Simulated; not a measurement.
# O7SrAl2B2, PBEsol: a self-consistent calculation at fixed positions

Program: an electronic-structure code (development build), plane waves with its own PAW datasets. The cell is strained, with displaced atoms. It was generated, and needn't be a real material.

## Input

Lengths are in Å, energies in eV and positions fractional. Keys for the starting density, mixing and convergence are left out.

```yaml
crystal:
  lattice:
    - [2.459048, 4.253767, -0.004357]
    - [-2.461731, 4.255316, -0.007021]
    - [0.005229, -2.847046, 7.996085]
  atoms:
    - { symbol: O, position: [0.496295, 0.511491, 0.497022] }
    - { symbol: O, position: [0.32918, 0.944138, 0.788701] }
    - { symbol: O, position: [0.521635, 0.311112, 0.789355] }
    - { symbol: O, position: [0.960506, 0.516819, 0.793827] }
    - { symbol: O, position: [0.48019, 0.04842, 0.214135] }
    - { symbol: O, position: [0.031578, 0.695311, 0.211447] }
    - { symbol: O, position: [0.670056, 0.494577, 0.20803] }
    - { symbol: Sr, position: [0.999621, 0.999318, 0.001732] }
    - { symbol: Al, position: [0.575843, 0.550887, 0.70074] }
    - { symbol: Al, position: [0.437044, 0.423899, 0.286229] }
    - { symbol: B, position: [0.746253, 0.732793, 0.212575] }
    - { symbol: B, position: [0.253922, 0.26019, 0.787062] }
kpoints:
  mp_grid: { grid: [4, 4, 3], shift: [0.0, 0.5, 0.5] }
magnetization:
  spin_polarized: false
scf:
  occupations: { method: gaussian, width: 0.0754 }
  lower_state_search: "off"
hamiltonian:
  pseudopotentials: { kind: paw }
  xc: pbesol
basis:
  ecutwfc: 420
```

## Result

- Free energy: -8788.3849 eV per cell, -732.3654 eV per atom (its zero depends on the PAW datasets)
- Energy extrapolated to zero smearing: -8788.3849 eV per cell
- Valence electrons: 64
- k-points at the start of the run: 24
- Spin: not polarised

Electrons near each atom are the smooth valence density's integral over a sphere (radii in Å: O 0.95, Sr 1.40, Al 1.40, B 1.15). The spheres may overlap, only waves up to 11 Å⁻¹ are summed, and the values aren't ionic charges.

| Atom | Electrons |
|---|---|
| O 1 | 5.88 |
| O 2 | 5.90 |
| O 3 | 5.89 |
| O 4 | 5.94 |
| O 5 | 5.91 |
| O 6 | 5.96 |
| O 7 | 5.96 |
| Sr 8 | 8.02 |
| Al 9 | 4.94 |
| Al 10 | 5.00 |
| B 11 | 5.25 |
| B 12 | 4.93 |

Long-wave Fourier components of the smooth valence density, as its integral over the cell times exp(-iG·r), in electrons:

| h k l | d, Å | Re | Im |
|---|---|---|---|
| 0 0 1 | 7.992 | 11.2 | -0.28 |
| 0 1 0 | 4.194 | -5.59 | 0.94 |
| 1 0 0 | 4.193 | -6.42 | 0.27 |
| 1 1 -1 | 4.191 | -5.96 | 0.41 |
| 0 1 -1 | 4.018 | 2.68 | 0.01 |
| 1 0 -1 | 4.013 | 3.23 | 0.29 |
| 1 1 0 | 4.006 | 3.07 | 0.00 |
| 0 0 2 | 3.996 | -20.6 | 0.26 |
| 1 1 -2 | 3.474 | 17.0 | 0.00 |
| 1 0 1 | 3.471 | 16.9 | 0.34 |
| 0 1 1 | 3.469 | 16.7 | -0.34 |
| 0 1 -2 | 3.189 | 0.50 | 0.20 |
| 1 0 -2 | 3.185 | 1.55 | -0.14 |
| 1 1 1 | 3.178 | 1.08 | 0.08 |

This state isn't known to be the ground state.
